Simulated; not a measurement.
# Ho2Cr6, r2SCAN: a self-consistent calculation at fixed positions

Program: an electronic-structure code (development build), plane waves with its own PAW datasets. The cell is a known structure type with other elements put in, at an estimated volume. It was generated, and needn't be a real material.

## Input

Lengths are in Å, energies in eV and positions fractional. Keys for the starting density, mixing and convergence are left out.

```yaml
crystal:
  lattice:
    - [2.78524962, 4.82419394, 0.0]
    - [-2.78524962, 4.82419394, 0.0]
    - [0.0, 0.0, 4.27071615]
  atoms:
    - { symbol: Ho, position: [0.3333, 0.3334, 0.25] }
    - { symbol: Ho, position: [0.6666, 0.6667, 0.75] }
    - { symbol: Cr, position: [0.833, 0.833, 0.25] }
    - { symbol: Cr, position: [0.167, 0.666, 0.75] }
    - { symbol: Cr, position: [0.334, 0.833, 0.25] }
    - { symbol: Cr, position: [0.167, 0.167, 0.75] }
    - { symbol: Cr, position: [0.833, 0.334, 0.25] }
    - { symbol: Cr, position: [0.666, 0.167, 0.75] }
kpoints:
  mp_grid: { grid: [4, 4, 4], shift: [0.0, 0.0, 0.0] }
magnetization:
  spin_polarized: false
scf:
  occupations: { method: fermi_dirac }
  lower_state_search: standard
hamiltonian:
  pseudopotentials: { kind: paw }
  xc: r2scan
basis:
  ecutwfc: 500
```

## Result

- Free energy: -42942.1576 eV per cell, -5367.7697 eV per atom (its zero depends on the PAW datasets)
- Energy extrapolated to zero smearing: -42941.6743 eV per cell
- Valence electrons: 126
- k-points at the start of the run: 36 (the crystal's symmetry wasn't imposed)
- Spin: not polarised

Electrons near each atom are the smooth valence density's integral over a sphere (radii in Å: Ho 1.40, Cr 1.40). The spheres may overlap, only waves up to 11 Å⁻¹ are summed, and the values aren't ionic charges.

| Atom | Electrons |
|---|---|
| Ho 1 | 19.58 |
| Ho 2 | 19.58 |
| Cr 3 | 13.58 |
| Cr 4 | 13.58 |
| Cr 5 | 13.58 |
| Cr 6 | 13.58 |
| Cr 7 | 13.58 |
| Cr 8 | 13.58 |

Long-wave Fourier components of the smooth valence density, as its integral over the cell times exp(-iG·r), in electrons:

| h k l | d, Å | Re | Im |
|---|---|---|---|
| 1 1 0 | 4.824 | -5.68 | 0.00 |
| 0 1 0 | 4.824 | -5.68 | 0.01 |
| 1 0 0 | 4.824 | -5.68 | -0.01 |
| 1 1 1 | 3.198 | 7.54 | 0.00 |
| 1 1 -1 | 3.198 | -7.54 | 0.00 |
| 0 1 1 | 3.198 | -7.53 | 0.01 |
| 0 1 -1 | 3.198 | 7.54 | -0.01 |
| 1 0 1 | 3.198 | -7.54 | -0.01 |
| 1 0 -1 | 3.198 | 7.53 | 0.01 |
| 1 2 0 | 2.785 | 7.84 | -0.01 |
| 2 1 0 | 2.785 | 7.84 | 0.01 |
| 1 -1 0 | 2.785 | 7.84 | 0.03 |
| 2 2 0 | 2.412 | -35.1 | 0.00 |
| 0 2 0 | 2.412 | -35.1 | 0.01 |

This state isn't known to be the ground state.
